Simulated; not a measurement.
# Mn2S4K4, PBE: a self-consistent calculation at fixed positions

Program: an electronic-structure code (development build), plane waves with its own PAW datasets. The cell is disordered. It was generated, and needn't be a real material.

## Input

Lengths are in Å, energies in eV and positions fractional. Keys for the starting density, mixing and convergence are left out.

```yaml
crystal:
  lattice:
    - [7.115558, -0.946591, -0.366564]
    - [-0.97926, 6.298215, 0.843787]
    - [0.561025, 0.341521, 6.808345]
  atoms:
    - { symbol: Mn, position: [0.150666, 0.97418, 0.605167] }
    - { symbol: Mn, position: [0.325406, 0.957302, 0.22476] }
    - { symbol: S, position: [0.940156, 0.085341, 0.280345] }
    - { symbol: S, position: [0.988772, 0.639896, 0.33801] }
    - { symbol: S, position: [0.66768, 0.248054, 0.263123] }
    - { symbol: S, position: [0.364887, 0.199073, 0.859541] }
    - { symbol: K, position: [0.785258, 0.273038, 0.691477] }
    - { symbol: K, position: [0.412473, 0.503409, 0.451018] }
    - { symbol: K, position: [0.738825, 0.721566, 0.989269] }
    - { symbol: K, position: [0.190149, 0.554029, 0.968644] }
kpoints:
  mp_grid: { grid: [3, 3, 3], shift: [0.5, 0.5, 0.0] }
magnetization:
  spin_polarized: false
scf:
  occupations: { method: fermi_dirac }
  lower_state_search: "off"
hamiltonian:
  pseudopotentials: { kind: paw }
  xc: pbe
basis:
  ecutwfc: 420
```

## Result

- Free energy: -17554.6131 eV per cell, -1755.4613 eV per atom (its zero depends on the PAW datasets)
- Energy extrapolated to zero smearing: -17554.2838 eV per cell
- Valence electrons: 90
- k-points at the start of the run: 14
- Spin: not polarised

Electrons near each atom are the smooth valence density's integral over a sphere (radii in Å: Mn 1.40, S 1.32, K 1.40). The spheres may overlap, only waves up to 11 Å⁻¹ are summed, and the values aren't ionic charges.

| Atom | Electrons |
|---|---|
| Mn 1 | 13.87 |
| Mn 2 | 13.91 |
| S 3 | 5.04 |
| S 4 | 5.12 |
| S 5 | 5.14 |
| S 6 | 5.17 |
| K 7 | 7.85 |
| K 8 | 7.85 |
| K 9 | 7.83 |
| K 10 | 7.86 |

Long-wave Fourier components of the smooth valence density, as its integral over the cell times exp(-iG·r), in electrons:

| h k l | d, Å | Re | Im |
|---|---|---|---|
| 1 0 0 | 6.867 | 3.25 | -16.7 |
| 0 0 1 | 6.724 | -4.53 | -9.10 |
| 0 1 0 | 6.058 | 12.2 | -0.24 |
| 1 -1 0 | 5.400 | -3.45 | -19.2 |
| 1 0 1 | 4.998 | -7.64 | 11.0 |
| 0 1 1 | 4.972 | 0.23 | 1.55 |
| 1 0 -1 | 4.632 | -1.52 | -1.01 |
| 1 -1 -1 | 4.438 | -2.46 | -1.46 |
| 0 1 -1 | 4.142 | -13.5 | 10.6 |
| 1 -1 1 | 4.015 | -5.02 | 14.7 |
| 1 1 0 | 3.996 | 11.7 | -8.72 |
| 1 1 1 | 3.713 | -23.4 | 10.2 |
| 2 -1 0 | 3.455 | -11.4 | 0.21 |
| 2 0 0 | 3.433 | -18.8 | 4.21 |

This state isn't known to be the ground state.
